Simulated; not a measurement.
# PbF6Ni, a composed functional: a self-consistent calculation at fixed positions

Program: an electronic-structure code (development build), plane waves with its own PAW datasets. The cell is a known structure type with other elements put in, at an estimated volume. It was generated, and needn't be a real material.

## Input

Lengths are in Å, energies in eV and positions fractional. Keys for the starting density, mixing and convergence are left out.

```yaml
crystal:
  lattice:
    - [2.58990501, 4.48584565, 0.0]
    - [-2.58990501, 4.48584565, 0.0]
    - [0.0, -2.99056041, 4.68933983]
  atoms:
    - { symbol: Pb, position: [0.5, 0.5, 0.5] }
    - { symbol: F, position: [0.239, 0.619, 0.76] }
    - { symbol: F, position: [0.902, 0.239, 0.76] }
    - { symbol: F, position: [0.619, 0.902, 0.76] }
    - { symbol: F, position: [0.761, 0.381, 0.24] }
    - { symbol: F, position: [0.098, 0.761, 0.24] }
    - { symbol: F, position: [0.381, 0.098, 0.24] }
    - { symbol: Ni, position: [0.0, 0.0, 0.0] }
kpoints:
  mp_grid: { grid: [3, 3, 2], shift: [0, 0, 0] }
magnetization:
  spin_polarized: false
scf:
  occupations: { method: gaussian, width: 0.0129 }
hamiltonian:
  pseudopotentials: { kind: paw }
  xc: { preset: r2scan0, exx: 0.14 }
total_charge: -2
basis:
  ecutwfc: 500
```

## Result

The hybrid ran on the mesh above. Its free energy and density were then corrected to a 4×4×4 mesh, by adding the change that an r2SCAN run showed between the two meshes.

- Free energy: -22606.1534 eV per cell, -2825.7692 eV per atom (its zero depends on the PAW datasets)
- Valence electrons: 76
- k-points at the start of the run: 10
- Spin: not polarised

Electrons near each atom are the smooth valence density's integral over a sphere (radii in Å: Pb 1.40, F 0.96, Ni 1.38). The spheres may overlap, only waves up to 11 Å⁻¹ are summed, and the values aren't ionic charges.

| Atom | Electrons |
|---|---|
| Pb 1 | 12.52 |
| F 2 | 6.82 |
| F 3 | 6.84 |
| F 4 | 6.84 |
| F 5 | 6.82 |
| F 6 | 6.84 |
| F 7 | 6.84 |
| Ni 8 | 18.17 |

Long-wave Fourier components of the smooth valence density, as its integral over the cell times exp(-iG·r), in electrons:

| h k l | d, Å | Re | Im |
|---|---|---|---|
| 0 0 1 | 4.689 | 7.79 | 0.00 |
| 1 0 0 | 4.274 | 7.43 | 0.00 |
| 0 1 0 | 4.274 | 7.49 | 0.00 |
| 1 1 -1 | 4.274 | 7.34 | 0.00 |
| 1 0 -1 | 3.782 | 27.2 | 0.00 |
| 0 1 -1 | 3.782 | 27.1 | 0.00 |
| 1 1 0 | 3.782 | 27.1 | 0.00 |
| 0 1 1 | 2.768 | 17.4 | 0.00 |
| 1 0 1 | 2.768 | 17.2 | 0.00 |
| 1 1 -2 | 2.768 | 17.3 | 0.00 |
| 2 1 -1 | 2.590 | 4.29 | 0.00 |
| 1 2 -1 | 2.590 | 4.26 | 0.00 |
| 1 -1 0 | 2.590 | 4.35 | 0.00 |
| 1 0 -2 | 2.384 | 5.18 | 0.00 |

This state isn't known to be the ground state.
